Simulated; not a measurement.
# Cu2Al2S4, BLYP +U: a self-consistent calculation at fixed positions

Program: an electronic-structure code (development build), plane waves with its own PAW datasets. The cell is strained, with displaced atoms. It was generated, and needn't be a real material.

## Input

Lengths are in Å, energies in eV and positions fractional. Keys for the starting density, mixing and convergence are left out.

```yaml
crystal:
  lattice:
    - [0.032735, 5.273111, -0.017929]
    - [5.508584, 0.032735, -0.097589]
    - [2.866206, 2.670477, -5.373813]
  atoms:
    - { symbol: Cu, position: [0.997243, 0.96129, 0.023813] }
    - { symbol: Cu, position: [0.73729, 0.225079, 0.523764] }
    - { symbol: Al, position: [0.496521, 0.493903, 0.998052] }
    - { symbol: Al, position: [0.238692, 0.746149, 0.511964] }
    - { symbol: S, position: [0.33675, 0.402162, 0.765295] }
    - { symbol: S, position: [0.605239, 0.108292, 0.254501] }
    - { symbol: S, position: [0.891287, 0.85554, 0.750828] }
    - { symbol: S, position: [0.144002, 0.613311, 0.257674] }
kpoints:
  mp_grid: { grid: [4, 4, 4], shift: [0.5, 0.0, 0.0] }
magnetization:
  spin_polarized: false
scf:
  occupations: { method: fermi_dirac, width: 0.146 }
  lower_state_search: "off"
hamiltonian:
  pseudopotentials: { kind: paw }
  xc: blyp
  hubbard:
    projectors: all-electron-ortho-atomic
    sites: [{ species: Cu, l: d, u_eff: 1.69 }]
basis:
  ecutwfc: 420
```

## Result

- Free energy: -17982.8272 eV per cell, -2247.8534 eV per atom (its zero depends on the PAW datasets)
- Energy extrapolated to zero smearing: -17982.8271 eV per cell
- Valence electrons: 68
- k-points at the start of the run: 32
- Spin: not polarised

Electrons near each atom are the smooth valence density's integral over a sphere (radii in Å: Cu 1.40, Al 1.40, S 1.32). The spheres may overlap, only waves up to 11 Å⁻¹ are summed, and the values aren't ionic charges.

| Atom | Electrons |
|---|---|
| Cu 1 | 18.66 |
| Cu 2 | 18.49 |
| Al 3 | 2.39 |
| Al 4 | 2.72 |
| S 5 | 5.59 |
| S 6 | 5.52 |
| S 7 | 5.57 |
| S 8 | 5.55 |

Eigenvalues of the Hubbard occupation matrices (for one spin):

- Cu 1 3d: 0.98 0.98 0.98 0.99 0.99
- Cu 2 3d: 0.98 0.99 0.99 0.99 0.99

Long-wave Fourier components of the smooth valence density, as the integral over the cell of the density times exp(-iG·r), in electrons:

| h k l | d, Å | Re | Im |
|---|---|---|---|
| 0 0 1 | 5.313 | 0.09 | 0.11 |
| 0 1 1 | 4.961 | 14.1 | 15.8 |
| 0 1 0 | 4.819 | 16.8 | -10.2 |
| 1 0 1 | 4.735 | 14.2 | -16.1 |
| 1 0 0 | 4.711 | 14.6 | 13.9 |
| 1 1 1 | 3.831 | -0.19 | 0.89 |
| 1 -1 0 | 3.785 | -0.72 | -1.12 |
| 1 1 2 | 3.152 | 30.7 | -13.1 |
| 1 -1 -1 | 3.112 | 31.1 | -11.0 |
| 1 1 0 | 3.065 | 28.8 | 18.4 |
| 1 -1 1 | 3.054 | 29.4 | 2.02 |
| 0 1 2 | 3.029 | 12.9 | -16.1 |
| 1 0 2 | 2.949 | 16.9 | 10.5 |
| 0 1 -1 | 2.932 | 9.03 | 19.4 |

This state isn't known to be the ground state.
